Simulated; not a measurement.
# I8Ir2Li2, PBE: a self-consistent calculation at fixed positions

Program: an electronic-structure code (development build), plane waves with its own PAW datasets. The cell is disordered. It was generated, and needn't be a real material.

## Input

Lengths are in Å, energies in eV and positions fractional. Keys for the starting density, mixing and convergence are left out.

```yaml
crystal:
  lattice:
    - [6.65727, 0.579313, 0.665626]
    - [-1.283376, 7.636183, -0.076225]
    - [-0.418953, -0.098336, 7.720601]
  atoms:
    - { symbol: I, position: [0.369634, 0.441487, 0.393195] }
    - { symbol: I, position: [0.723435, 0.033929, 0.985794] }
    - { symbol: I, position: [0.487729, 0.305552, 0.770001] }
    - { symbol: I, position: [0.995371, 0.429747, 0.690088] }
    - { symbol: Ir, position: [0.296404, 0.638574, 0.962013] }
    - { symbol: Ir, position: [0.024611, 0.010214, 0.64443] }
    - { symbol: I, position: [0.926369, 0.264927, 0.300905] }
    - { symbol: I, position: [0.754864, 0.549195, 0.046648] }
    - { symbol: I, position: [0.208748, 0.046953, 0.032907] }
    - { symbol: I, position: [0.058447, 0.73659, 0.323828] }
    - { symbol: Li, position: [0.660619, 0.700609, 0.680681] }
    - { symbol: Li, position: [0.562829, 0.825022, 0.318008] }
kpoints:
  mp_grid: { grid: [3, 3, 3], shift: [0.0, 0.5, 0.0] }
magnetization:
  spin_polarized: false
scf:
  occupations: { method: fermi_dirac }
  lower_state_search: "off"
hamiltonian:
  pseudopotentials: { kind: paw }
  xc: pbe
basis:
  ecutwfc: 420
```

## Result

- Free energy: -84373.6878 eV per cell, -7031.1406 eV per atom (its zero depends on the PAW datasets)
- Energy extrapolated to zero smearing: -84373.3964 eV per cell
- Valence electrons: 176
- k-points at the start of the run: 14
- Spin: not polarised

Electrons near each atom are the smooth valence density's integral over a sphere (radii in Å: I 1.40, Ir 1.40, Li 1.40). The spheres may overlap, only waves up to 11 Å⁻¹ are summed, and the values aren't ionic charges.

| Atom | Electrons |
|---|---|
| I 1 | 15.00 |
| I 2 | 14.99 |
| I 3 | 14.96 |
| I 4 | 14.95 |
| Ir 5 | 15.37 |
| Ir 6 | 15.35 |
| I 7 | 14.99 |
| I 8 | 14.99 |
| I 9 | 14.94 |
| I 10 | 14.97 |
| Li 11 | 2.28 |
| Li 12 | 2.24 |

Long-wave Fourier components of the smooth valence density, as its integral over the cell times exp(-iG·r), in electrons:

| h k l | d, Å | Re | Im |
|---|---|---|---|
| 0 0 1 | 7.725 | 21.1 | 1.27 |
| 0 1 0 | 7.718 | -15.5 | -14.1 |
| 1 0 0 | 6.688 | 26.1 | -8.81 |
| 0 1 -1 | 5.487 | -1.75 | 5.59 |
| 0 1 1 | 5.433 | 25.3 | 13.0 |
| 1 -1 0 | 5.266 | 6.53 | -0.79 |
| 1 0 1 | 5.168 | -19.0 | 0.32 |
| 1 0 -1 | 4.951 | -18.2 | 17.4 |
| 1 1 0 | 4.866 | 23.9 | 6.56 |
| 1 -1 1 | 4.436 | -6.66 | -0.24 |
| 1 -1 -1 | 4.271 | -12.9 | -12.4 |
| 1 1 1 | 4.165 | -7.07 | -14.3 |
| 1 1 -1 | 4.071 | 4.34 | -7.14 |
| 0 0 2 | 3.862 | 3.44 | 7.86 |

This state isn't known to be the ground state.
